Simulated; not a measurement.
# Na6P2, PBE: a self-consistent calculation at fixed positions

Program: an electronic-structure code (development build), plane waves with its own PAW datasets. The cell is strained, with displaced atoms. It was generated, and needn't be a real material.

## Input

Lengths are in Å, energies in eV and positions fractional. Keys for the starting density, mixing and convergence are left out.

```yaml
crystal:
  lattice:
    - [2.428824, 4.280401, 0.072412]
    - [-2.682689, 4.426971, -0.016648]
    - [0.158064, 0.05714, 8.992011]
  atoms:
    - { symbol: Na, position: [0.985931, 0.003586, 0.249808] }
    - { symbol: Na, position: [0.998824, 0.995054, 0.751063] }
    - { symbol: Na, position: [0.321778, 0.323082, 0.570589] }
    - { symbol: Na, position: [0.681652, 0.656693, 0.076217] }
    - { symbol: Na, position: [0.328247, 0.344869, 0.91926] }
    - { symbol: Na, position: [0.665702, 0.669839, 0.416933] }
    - { symbol: P, position: [0.324321, 0.338119, 0.251136] }
    - { symbol: P, position: [0.663964, 0.672766, 0.757529] }
kpoints:
  mp_grid: { grid: [4, 4, 2], shift: [0.0, 0.0, 0.5] }
magnetization:
  spin_polarized: false
scf:
  occupations: { method: fermi_dirac }
  lower_state_search: "off"
hamiltonian:
  pseudopotentials: { kind: paw }
  xc: pbe
basis:
  ecutwfc: 420
```

## Result

- Free energy: -10432.5509 eV per cell, -1304.0689 eV per atom (its zero depends on the PAW datasets)
- Energy extrapolated to zero smearing: -10432.5491 eV per cell
- Valence electrons: 64
- k-points at the start of the run: 16
- Spin: not polarised

Electrons near each atom are the smooth valence density's integral over a sphere (radii in Å: Na 1.40, P 1.39). The spheres may overlap, only waves up to 11 Å⁻¹ are summed, and the values aren't ionic charges.

| Atom | Electrons |
|---|---|
| Na 1 | 8.31 |
| Na 2 | 8.31 |
| Na 3 | 8.26 |
| Na 4 | 8.27 |
| Na 5 | 8.26 |
| Na 6 | 8.25 |
| P 7 | 4.27 |
| P 8 | 4.26 |

Long-wave Fourier components of the smooth valence density, as its integral over the cell times exp(-iG·r), in electrons:

| h k l | d, Å | Re | Im |
|---|---|---|---|
| 0 0 1 | 8.987 | 0.19 | -0.38 |
| 0 1 0 | 4.517 | -3.83 | 0.07 |
| 0 0 2 | 4.494 | -5.21 | 1.39 |
| 1 1 0 | 4.348 | -4.43 | 0.52 |
| 1 0 0 | 4.293 | -1.97 | 0.52 |
| 0 1 -1 | 4.075 | -7.25 | 0.21 |
| 0 1 1 | 3.998 | 4.95 | 1.06 |
| 1 1 1 | 3.936 | -5.45 | 0.33 |
| 1 0 1 | 3.931 | 7.92 | 0.92 |
| 1 1 -1 | 3.892 | 7.31 | 0.14 |
| 1 0 -1 | 3.820 | -7.34 | 0.82 |
| 0 1 -2 | 3.225 | -18.8 | 0.02 |
| 1 0 2 | 3.163 | -18.4 | -2.21 |
| 0 1 2 | 3.148 | -20.0 | -1.37 |

This state isn't known to be the ground state.
